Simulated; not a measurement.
# KF, a composed functional: a self-consistent calculation at fixed positions

Program: an electronic-structure code (development build), plane waves with its own PAW datasets. The cell is strained, with displaced atoms. It was generated, and needn't be a real material.

## Input

Lengths are in Å, energies in eV and positions fractional. Keys for the starting density, mixing and convergence are left out.

```yaml
crystal:
  lattice:
    - [-0.013414, 2.769671, 2.746774]
    - [2.826141, -0.008545, 2.741905]
    - [2.749176, 2.687836, 0.068421]
  atoms:
    - { symbol: K, position: [0.974631, 0.997749, 0.03026] }
    - { symbol: F, position: [0.474934, 0.509096, 0.504591] }
kpoints:
  mp_grid: { grid: [6, 6, 6], shift: [0.0, 0.5, 0.0] }
magnetization:
  spin_polarized: false
scf:
  occupations: { method: fermi_dirac }
  lower_state_search: "off"
hamiltonian:
  pseudopotentials: { kind: paw }
  xc: { exchange: rpw86, correlation: pbe }
basis:
  ecutwfc: 420
```

## Result

- Free energy: -2373.6157 eV per cell, -1186.8079 eV per atom (its zero depends on the PAW datasets)
- Energy extrapolated to zero smearing: -2373.6157 eV per cell
- Valence electrons: 16
- k-points at the start of the run: 108
- Spin: not polarised

Electrons near each atom are the smooth valence density's integral over a sphere (radii in Å: K 1.40, F 0.96). The spheres may overlap, only waves up to 11 Å⁻¹ are summed, and the values aren't ionic charges.

| Atom | Electrons |
|---|---|
| K 1 | 7.85 |
| F 2 | 6.67 |

Long-wave Fourier components of the smooth valence density, as its integral over the cell times exp(-iG·r), in electrons:

| h k l | d, Å | Re | Im |
|---|---|---|---|
| 1 0 0 | 3.208 | -0.41 | -0.05 |
| 0 1 0 | 3.198 | -0.41 | 0.41 |
| 1 1 1 | 3.188 | -0.41 | -0.50 |
| 0 0 1 | 3.083 | -0.56 | -0.82 |
| 0 1 1 | 2.793 | 10.0 | -1.29 |
| 1 0 1 | 2.731 | 9.87 | 0.54 |
| 1 1 0 | 2.709 | 9.75 | 1.32 |
| 1 -1 0 | 1.986 | 6.71 | 1.26 |
| 1 2 1 | 1.968 | 6.74 | 0.05 |
| 2 1 1 | 1.950 | 6.51 | 1.27 |
| 1 0 -1 | 1.922 | 6.26 | 1.63 |
| 1 1 2 | 1.921 | 6.43 | -0.39 |
| 0 1 -1 | 1.897 | 6.30 | 0.43 |
| 0 2 1 | 1.698 | -1.16 | 0.12 |

This state isn't known to be the ground state.
